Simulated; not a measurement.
# Ti2O4, a composed functional: a self-consistent calculation at fixed positions

Program: an electronic-structure code (development build), plane waves with its own PAW datasets. The cell matches entry 1530151 of the Crystallography Open Database, at 1.000 times its volume per atom.

## Input

Lengths are in Å, energies in eV and positions fractional. Keys for the starting density, mixing and convergence are left out.

```yaml
crystal:
  lattice:
    - [-1.89, 1.89, 4.755]
    - [1.89, -1.89, 4.755]
    - [1.89, 1.89, -4.755]
  atoms:
    - { symbol: Ti, position: [0.0, 0.0, 0.0] }
    - { symbol: Ti, position: [0.75, 0.25, 0.5] }
    - { symbol: O, position: [0.1775, 0.1775, 0.0] }
    - { symbol: O, position: [0.9275, 0.4275, 0.5] }
    - { symbol: O, position: [0.5725, 0.0725, 0.5] }
    - { symbol: O, position: [0.8225, 0.8225, 0.0] }
kpoints:
  mp_grid: { grid: [5, 5, 7], shift: [0.5, 0.5, 0.5] }
magnetization:
  spin_polarized: false
scf:
  occupations: { method: fermi_dirac }
  lower_state_search: "off"
hamiltonian:
  pseudopotentials: { kind: paw }
  xc: { exchange: r2scan, correlation: pbe }
basis:
  ecutwfc: 500
```

## Result

- Free energy: -7288.0233 eV per cell, -1214.6706 eV per atom (its zero depends on the PAW datasets)
- Energy extrapolated to zero smearing: -7288.0233 eV per cell
- Valence electrons: 48
- k-points at the start of the run: 54
- Spin: not polarised

Electrons near each atom are the smooth valence density's integral over a sphere (radii in Å: Ti 1.40, O 0.95). The spheres may overlap, only waves up to 11 Å⁻¹ are summed, and the values aren't ionic charges.

| Atom | Electrons |
|---|---|
| Ti 1 | 12.99 |
| Ti 2 | 12.99 |
| O 3 | 5.96 |
| O 4 | 5.96 |
| O 5 | 5.96 |
| O 6 | 5.96 |

Long-wave Fourier components of the smooth valence density, as its integral over the cell times exp(-iG·r), in electrons:

| h k l | d, Å | Re | Im |
|---|---|---|---|
| 1 0 -1 | 3.513 | 12.3 | -12.3 |
| 0 1 0 | 3.513 | 12.3 | -12.3 |
| 0 1 -1 | 3.513 | 12.3 | 12.3 |
| 1 0 0 | 3.513 | 12.3 | 12.3 |
| 2 1 -2 | 2.429 | -1.69 | -1.69 |
| 1 2 -2 | 2.429 | -1.69 | 1.69 |
| 1 2 -1 | 2.429 | -1.69 | -1.69 |
| 2 1 -1 | 2.429 | -1.69 | 1.69 |
| 2 2 -2 | 2.377 | 7.72 | 0.00 |
| 2 0 -1 | 2.330 | 2.37 | 0.00 |
| 0 2 -1 | 2.330 | 2.37 | 0.00 |
| 1 1 0 | 2.330 | 2.37 | 0.00 |
| 1 1 -2 | 2.330 | 2.37 | 0.00 |
| 1 -1 1 | 1.890 | 20.6 | 0.00 |

This state isn't known to be the ground state.
